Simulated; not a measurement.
# Mn4Sc2, r2SCAN: a self-consistent calculation at fixed positions

Program: an electronic-structure code (development build), plane waves with its own PAW datasets. The cell is a known structure type with other elements put in, at an estimated volume. It was generated, and needn't be a real material.

## Input

Lengths are in Å, energies in eV and positions fractional. Keys for the starting density, mixing and convergence are left out.

```yaml
crystal:
  lattice:
    - [0.0, 3.529175, 3.529175]
    - [3.529175, 0.0, 3.529175]
    - [3.529175, 3.529175, 0.0]
  atoms:
    - { symbol: Mn, position: [0.625, 0.625, 0.625] }
    - { symbol: Mn, position: [0.125, 0.625, 0.625] }
    - { symbol: Mn, position: [0.625, 0.625, 0.125] }
    - { symbol: Mn, position: [0.625, 0.125, 0.625] }
    - { symbol: Sc, position: [0.0, 0.0, 0.0] }
    - { symbol: Sc, position: [0.25, 0.25, 0.25] }
kpoints:
  mp_grid: { grid: [5, 5, 5], shift: [0.0, 0.0, 0.0] }
magnetization:
  spin_polarized: false
scf:
  occupations: { method: fermi_dirac }
  lower_state_search: "off"
hamiltonian:
  pseudopotentials: { kind: paw }
  xc: r2scan
basis:
  ecutwfc: 500
```

## Result

- Free energy: -19895.8639 eV per cell, -3315.9773 eV per atom (its zero depends on the PAW datasets)
- Energy extrapolated to zero smearing: -19895.7304 eV per cell
- Valence electrons: 82
- k-points at the start of the run: 10
- Spin: not polarised

Electrons near each atom are the smooth valence density's integral over a sphere (radii in Å: Mn 1.40, Sc 1.40). The spheres may overlap, only waves up to 11 Å⁻¹ are summed, and the values aren't ionic charges.

| Atom | Electrons |
|---|---|
| Mn 1 | 14.83 |
| Mn 2 | 14.83 |
| Mn 3 | 14.83 |
| Mn 4 | 14.83 |
| Sc 5 | 9.64 |
| Sc 6 | 9.64 |

Long-wave Fourier components of the smooth valence density, as the integral over the cell of the density times exp(-iG·r), in electrons:

| h k l | d, Å | Re | Im |
|---|---|---|---|
| 0 0 1 | 4.075 | -9.31 | 9.31 |
| 0 1 0 | 4.075 | -9.31 | 9.31 |
| 1 0 0 | 4.075 | -9.31 | 9.31 |
| 1 1 1 | 4.075 | -9.31 | -9.31 |
| 0 1 -1 | 2.495 | 10.5 | 0.00 |
| 1 0 -1 | 2.495 | 10.5 | 0.00 |
| 1 1 2 | 2.495 | 10.5 | 0.00 |
| 1 -1 0 | 2.495 | 10.5 | 0.00 |
| 1 2 1 | 2.495 | 10.5 | 0.00 |
| 2 1 1 | 2.495 | 10.5 | 0.00 |
| 0 1 2 | 2.128 | 15.6 | 15.6 |
| 0 2 1 | 2.128 | 15.6 | 15.6 |
| 1 0 2 | 2.128 | 15.6 | 15.6 |
| 1 1 -1 | 2.128 | 15.6 | -15.6 |

This state isn't known to be the ground state. Spin polarisation was switched off, and a magnetic state may lie much lower.
